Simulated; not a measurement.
# V2Ca6N6, r2SCAN: a self-consistent calculation at fixed positions

Program: an electronic-structure code (development build), plane waves with its own PAW datasets. The cell is disordered. It was generated, and needn't be a real material.

## Input

Lengths are in Å, energies in eV and positions fractional. Keys for the starting density, mixing and convergence are left out.

```yaml
crystal:
  lattice:
    - [5.86061, 0.45665, 0.265002]
    - [-0.173564, 5.917612, -0.640797]
    - [0.488291, -0.726771, 6.925696]
  atoms:
    - { symbol: V, position: [0.274063, 0.657958, 0.876334] }
    - { symbol: V, position: [0.644637, 0.731602, 0.07377] }
    - { symbol: Ca, position: [0.31761, 0.720294, 0.489879] }
    - { symbol: Ca, position: [0.802824, 0.778734, 0.547659] }
    - { symbol: Ca, position: [0.183568, 0.013311, 0.220359] }
    - { symbol: Ca, position: [0.360796, 0.238493, 0.604028] }
    - { symbol: Ca, position: [0.050256, 0.483378, 0.176048] }
    - { symbol: Ca, position: [0.588282, 0.311012, 0.214652] }
    - { symbol: "N", position: [0.901424, 0.531254, 0.831225] }
    - { symbol: "N", position: [0.35487, 0.250832, 0.953697] }
    - { symbol: "N", position: [0.598228, 0.982553, 0.356905] }
    - { symbol: "N", position: [0.226666, 0.013765, 0.827796] }
    - { symbol: "N", position: [0.969317, 0.880518, 0.839741] }
    - { symbol: "N", position: [0.898542, 0.258343, 0.453148] }
kpoints:
  mp_grid: { grid: [3, 3, 3], shift: [0.0, 0.0, 0.5] }
magnetization:
  spin_polarized: false
scf:
  occupations: { method: gaussian, width: 0.2164 }
  lower_state_search: "off"
hamiltonian:
  pseudopotentials: { kind: paw }
  xc: r2scan
basis:
  ecutwfc: 500
```

## Result

- Free energy: -19063.1899 eV per cell, -1361.6564 eV per atom (its zero depends on the PAW datasets)
- Energy extrapolated to zero smearing: -19063.0697 eV per cell
- Valence electrons: 116
- k-points at the start of the run: 14
- Spin: not polarised

Electrons near each atom are the smooth valence density's integral over a sphere (radii in Å: V 1.40, Ca 1.40, N 1.02). The spheres may overlap, only waves up to 11 Å⁻¹ are summed, and the values aren't ionic charges.

| Atom | Electrons |
|---|---|
| V 1 | 12.09 |
| V 2 | 11.95 |
| Ca 3 | 8.74 |
| Ca 4 | 8.58 |
| Ca 5 | 8.68 |
| Ca 6 | 8.68 |
| Ca 7 | 8.73 |
| Ca 8 | 8.68 |
| N 9 | 4.45 |
| N 10 | 4.67 |
| N 11 | 4.74 |
| N 12 | 4.69 |
| N 13 | 4.58 |
| N 14 | 4.45 |

Long-wave Fourier components of the smooth valence density, as its integral over the cell times exp(-iG·r), in electrons:

| h k l | d, Å | Re | Im |
|---|---|---|---|
| 0 0 1 | 6.774 | 6.53 | -5.92 |
| 1 0 0 | 5.838 | -4.55 | -13.1 |
| 0 1 0 | 5.806 | -2.45 | 14.3 |
| 0 1 -1 | 4.978 | 0.10 | 8.23 |
| 1 0 1 | 4.706 | 12.0 | 0.25 |
| 1 1 0 | 4.263 | -7.69 | 0.46 |
| 1 0 -1 | 4.184 | -10.8 | -9.30 |
| 0 1 1 | 3.998 | -17.0 | 5.37 |
| 1 -1 0 | 3.984 | 1.94 | -5.51 |
| 1 -1 1 | 3.843 | 6.13 | 2.41 |
| 1 1 -1 | 3.735 | 7.16 | -6.42 |
| 1 1 1 | 3.494 | -9.01 | -1.27 |
| 0 0 2 | 3.387 | 2.92 | 0.50 |
| 0 1 -2 | 3.251 | 2.40 | 8.51 |

This state isn't known to be the ground state.
